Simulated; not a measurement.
# Mg2GeTm3Ga3, PBE: a self-consistent calculation at fixed positions

Program: an electronic-structure code (development build), plane waves with its own PAW datasets. The cell is a crystal's, with a point defect. It was generated, and needn't be a real material.

## Input

Lengths are in Å, energies in eV and positions fractional. Keys for the starting density, mixing and convergence are left out.

```yaml
crystal:
  lattice:
    - [3.541976, 6.146321, -0.013196]
    - [-3.534599, 6.142062, 0.024599]
    - [-0.023035, 0.004013, 4.302332]
  atoms:
    - { symbol: Mg, position: [0.258273, 0.776975, 0.526163] }
    - { symbol: Mg, position: [0.758695, 0.990978, 0.529546] }
    - { symbol: Ge, position: [0.984136, 0.231303, 0.5066] }
    - { symbol: Tm, position: [0.55715, 0.433895, 0.005118] }
    - { symbol: Tm, position: [0.417019, 0.006233, 0.955634] }
    - { symbol: Tm, position: [0.996639, 0.572266, 0.003368] }
    - { symbol: Ga, position: [0.676743, 0.651997, 0.518767] }
    - { symbol: Ga, position: [0.33557, 0.319884, 0.481935] }
    - { symbol: Ga, position: [0.011406, 0.001322, 0.980464] }
kpoints:
  mp_grid: { grid: [3, 3, 4], shift: [0.0, 0.5, 0.5] }
magnetization:
  spin_polarized: false
scf:
  occupations: { method: fermi_dirac }
  lower_state_search: "off"
hamiltonian:
  pseudopotentials: { kind: paw }
  xc: pbe
basis:
  ecutwfc: 420
```

## Result

- Free energy: -58229.1916 eV per cell, -6469.9102 eV per atom (its zero depends on the PAW datasets)
- Energy extrapolated to zero smearing: -58228.6328 eV per cell
- Valence electrons: 142
- k-points at the start of the run: 18
- Spin: not polarised

Electrons near each atom are the smooth valence density's integral over a sphere (radii in Å: Mg 1.40, Ge 1.40, Tm 1.40, Ga 1.40). The spheres may overlap, only waves up to 11 Å⁻¹ are summed, and the values aren't ionic charges.

| Atom | Electrons |
|---|---|
| Mg 1 | 9.14 |
| Mg 2 | 9.09 |
| Ge 3 | 12.97 |
| Tm 4 | 20.94 |
| Tm 5 | 20.97 |
| Tm 6 | 20.92 |
| Ga 7 | 12.21 |
| Ga 8 | 12.14 |
| Ga 9 | 12.20 |

Long-wave Fourier components of the smooth valence density, as its integral over the cell times exp(-iG·r), in electrons:

| h k l | d, Å | Re | Im |
|---|---|---|---|
| 1 1 0 | 6.144 | -5.44 | -6.57 |
| 1 0 0 | 6.135 | -3.60 | -1.75 |
| 0 1 0 | 6.129 | -4.89 | -4.34 |
| 0 0 1 | 4.302 | 17.0 | 8.88 |
| 2 1 0 | 3.547 | 0.40 | 8.29 |
| 1 2 0 | 3.543 | 2.19 | -15.4 |
| 0 1 1 | 3.538 | -7.66 | 11.7 |
| 1 -1 0 | 3.538 | 5.59 | -15.0 |
| 1 0 -1 | 3.536 | -4.95 | -1.68 |
| 1 1 1 | 3.527 | 1.05 | 2.88 |
| 1 1 -1 | 3.521 | -6.40 | 6.51 |
| 1 0 1 | 3.509 | -4.10 | -6.15 |
| 0 1 -1 | 3.505 | -2.18 | -4.86 |
| 2 2 0 | 3.072 | 26.2 | -6.87 |

This state isn't known to be the ground state.
